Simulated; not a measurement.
# SrCd2S2, PBE0: a self-consistent calculation at fixed positions

Program: an electronic-structure code (development build), plane waves with its own PAW datasets. The cell is a known structure type with other elements put in, at an estimated volume. It was generated, and needn't be a real material.

## Input

Lengths are in Å, energies in eV and positions fractional. Keys for the starting density, mixing and convergence are left out.

```yaml
crystal:
  lattice:
    - [2.255526, 3.906682, 0.0]
    - [-2.255526, 3.906682, 0.0]
    - [0.0, 0.0, 7.493193]
  atoms:
    - { symbol: Sr, position: [0.0, 0.0, 0.0] }
    - { symbol: Cd, position: [0.3333, 0.3334, 0.6308] }
    - { symbol: Cd, position: [0.6667, 0.6666, 0.3692] }
    - { symbol: S, position: [0.3333, 0.3334, 0.2508] }
    - { symbol: S, position: [0.6667, 0.6666, 0.7492] }
kpoints:
  mp_grid: { grid: [3, 3, 2], shift: [0, 0, 0] }
magnetization:
  spin_polarized: false
scf:
  occupations: { method: fermi_dirac, width: 0.0486 }
hamiltonian:
  pseudopotentials: { kind: paw }
  xc: pbe0
basis:
  ecutwfc: 420
```

## Result

The hybrid ran on the mesh above. Its free energy and density were then corrected to a 5×5×3 mesh, by adding the change that a PBE run showed between the two meshes.

- Free energy: -21870.2484 eV per cell, -4374.0497 eV per atom (its zero depends on the PAW datasets)
- Valence electrons: 62
- k-points at the start of the run: 8
- Spin: not polarised

Electrons near each atom are the smooth valence density's integral over a sphere (radii in Å: Sr 1.40, Cd 1.40, S 1.32). The spheres may overlap, only waves up to 11 Å⁻¹ are summed, and the values aren't ionic charges.

| Atom | Electrons |
|---|---|
| Sr 1 | 7.95 |
| Cd 2 | 18.64 |
| Cd 3 | 18.64 |
| S 4 | 5.27 |
| S 5 | 5.27 |

Long-wave Fourier components of the smooth valence density, as its integral over the cell times exp(-iG·r), in electrons:

| h k l | d, Å | Re | Im |
|---|---|---|---|
| 0 0 1 | 7.493 | -16.9 | 0.00 |
| 0 1 0 | 3.907 | -13.4 | 0.00 |
| 1 0 0 | 3.907 | -13.3 | 0.00 |
| 1 1 0 | 3.907 | -13.3 | 0.00 |
| 0 0 2 | 3.747 | -3.72 | 0.00 |
| 0 1 1 | 3.464 | 28.2 | 0.00 |
| 0 1 -1 | 3.464 | 2.48 | 0.00 |
| 1 0 1 | 3.464 | 28.2 | 0.00 |
| 1 0 -1 | 3.464 | 2.39 | 0.00 |
| 1 1 1 | 3.464 | 2.39 | 0.00 |
| 1 1 -1 | 3.464 | 28.2 | 0.00 |
| 0 1 2 | 2.704 | -14.4 | 0.00 |
| 0 1 -2 | 2.704 | 28.7 | 0.00 |
| 1 0 2 | 2.704 | -14.5 | 0.00 |

This state isn't known to be the ground state.
